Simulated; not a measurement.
# Hf2Zn4, a composed functional: a self-consistent calculation at fixed positions

Program: an electronic-structure code (development build), plane waves with its own PAW datasets. The cell is strained, with displaced atoms. It was generated, and needn't be a real material.

## Input

Lengths are in Å, energies in eV and positions fractional. Keys for the starting density, mixing and convergence are left out.

```yaml
crystal:
  lattice:
    - [-0.036119, 3.591621, 3.60662]
    - [3.529508, -0.019506, 3.590008]
    - [3.528284, 3.573785, -0.018282]
  atoms:
    - { symbol: Hf, position: [0.98089, 0.98023, 0.008863] }
    - { symbol: Hf, position: [0.242958, 0.187104, 0.273139] }
    - { symbol: Zn, position: [0.645841, 0.656935, 0.604788] }
    - { symbol: Zn, position: [0.108105, 0.637029, 0.597015] }
    - { symbol: Zn, position: [0.594627, 0.598162, 0.148054] }
    - { symbol: Zn, position: [0.620125, 0.140478, 0.596701] }
kpoints:
  mp_grid: { grid: [3, 3, 3], shift: [0, 0, 0] }
magnetization:
  spin_polarized: false
scf:
  occupations: { method: fermi_dirac, width: 0.0635 }
hamiltonian:
  pseudopotentials: { kind: paw }
  xc: { exchange: pbe, correlation: pbe, exx: { coeff: 0.121 } }
basis:
  ecutwfc: 420
```

## Result

The hybrid ran on the mesh above. Its free energy and density were then corrected to a 4×4×4 mesh, by adding the change that a PBE run showed between the two meshes.

- Free energy: -44716.6244 eV per cell, -7452.7707 eV per atom (its zero depends on the PAW datasets)
- Valence electrons: 100
- k-points at the start of the run: 14
- Spin: not polarised

Electrons near each atom are the smooth valence density's integral over a sphere (radii in Å: Hf 1.40, Zn 1.40). The spheres may overlap, only waves up to 11 Å⁻¹ are summed, and the values aren't ionic charges.

| Atom | Electrons |
|---|---|
| Hf 1 | 24.00 |
| Hf 2 | 24.03 |
| Zn 3 | 11.77 |
| Zn 4 | 11.81 |
| Zn 5 | 11.74 |
| Zn 6 | 11.77 |

Long-wave Fourier components of the smooth valence density, as its integral over the cell times exp(-iG·r), in electrons:

| h k l | d, Å | Re | Im |
|---|---|---|---|
| 1 0 0 | 4.163 | 7.84 | -4.32 |
| 0 1 0 | 4.138 | 14.9 | -2.76 |
| 0 0 1 | 4.136 | -0.41 | -12.2 |
| 1 1 1 | 4.107 | 5.68 | 4.86 |
| 1 1 0 | 3.607 | 1.85 | -2.48 |
| 1 0 1 | 3.592 | -1.07 | 3.05 |
| 0 1 1 | 3.547 | -0.17 | -3.41 |
| 0 1 -1 | 2.546 | 28.2 | 6.01 |
| 2 1 1 | 2.545 | 29.1 | 14.0 |
| 1 0 -1 | 2.542 | 30.1 | 0.52 |
| 1 -1 0 | 2.537 | 29.8 | -6.98 |
| 1 2 1 | 2.517 | 26.1 | 21.1 |
| 1 1 2 | 2.511 | 29.1 | 9.26 |
| 2 1 0 | 2.179 | 13.4 | 26.1 |

This state isn't known to be the ground state.
